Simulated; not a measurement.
# SiCF6, r2SCAN: a self-consistent calculation at fixed positions

Program: an electronic-structure code (development build), plane waves with its own PAW datasets. The system is an isolated atom, molecule or cluster in a periodic box.

## Input

Lengths are in Å, energies in eV and positions fractional. Keys for the starting density, mixing and convergence are left out.

```yaml
crystal:
  lattice:
    - [11.737786, 0.0, 0.0]
    - [0.0, 12.920455, 0.0]
    - [0.0, 0.0, 12.438014]
  atoms:
    - { symbol: Si, position: [0.528512091, 0.446425126, 0.524343429] }
    - { symbol: C, position: [0.540299824, 0.575858087, 0.454091793] }
    - { symbol: F, position: [0.570250436, 0.353251806, 0.438360733] }
    - { symbol: F, position: [0.611155441, 0.453661228, 0.633046379] }
    - { symbol: F, position: [0.388844559, 0.429558964, 0.563963973] }
    - { symbol: F, position: [0.58249459, 0.646748194, 0.518893968] }
    - { symbol: F, position: [0.43729561, 0.606906429, 0.421906447] }
    - { symbol: F, position: [0.606554759, 0.563580896, 0.366953621] }
kpoints:
  mp_grid: { grid: [1, 1, 1], shift: [0.0, 0.0, 0.0] }
magnetization:
  spin_polarized: false
scf:
  occupations: { method: fermi_dirac, width: 0.0154 }
  lower_state_search: "off"
hamiltonian:
  pseudopotentials: { kind: paw }
  xc: r2scan
basis:
  ecutwfc: 500
```

## Result

- Free energy: -5750.2834 eV per cell, -718.7854 eV per atom (its zero depends on the PAW datasets)
- Energy extrapolated to zero smearing: -5750.2834 eV per cell
- Valence electrons: 50
- k-points at the start of the run: 1
- Spin: not polarised

Electrons near each atom are the smooth valence density's integral over a sphere (radii in Å: Si 1.40, C 1.06, F 0.96). The spheres may overlap, only waves up to 11 Å⁻¹ are summed, and the values aren't ionic charges.

| Atom | Electrons |
|---|---|
| Si 1 | 5.60 |
| C 2 | 5.76 |
| F 3 | 6.75 |
| F 4 | 6.76 |
| F 5 | 6.73 |
| F 6 | 6.91 |
| F 7 | 6.89 |
| F 8 | 6.88 |

Long-wave Fourier components of the smooth valence density, as its integral over the cell times exp(-iG·r), in electrons:

| h k l | d, Å | Re | Im |
|---|---|---|---|
| 0 1 0 | 12.921 | -39.8 | 2.57 |
| 0 0 1 | 12.438 | -42.1 | -2.86 |
| 1 0 0 | 11.738 | -41.6 | 9.54 |
| 0 1 1 | 8.961 | 37.4 | -0.99 |
| 0 1 -1 | 8.961 | 28.5 | -3.76 |
| 1 1 0 | 8.688 | 31.6 | -9.78 |
| 1 -1 0 | 8.688 | 34.1 | -4.61 |
| 1 0 1 | 8.537 | 36.6 | -3.69 |
| 1 0 -1 | 8.537 | 34.1 | -9.98 |
| 1 1 1 | 7.122 | -30.6 | 4.92 |
| 1 1 -1 | 7.122 | -21.8 | 9.33 |
| 1 -1 1 | 7.122 | -26.2 | 1.00 |
| 1 -1 -1 | 7.122 | -31.3 | 3.71 |
| 0 2 0 | 6.460 | 16.4 | -3.35 |

This state isn't known to be the ground state.
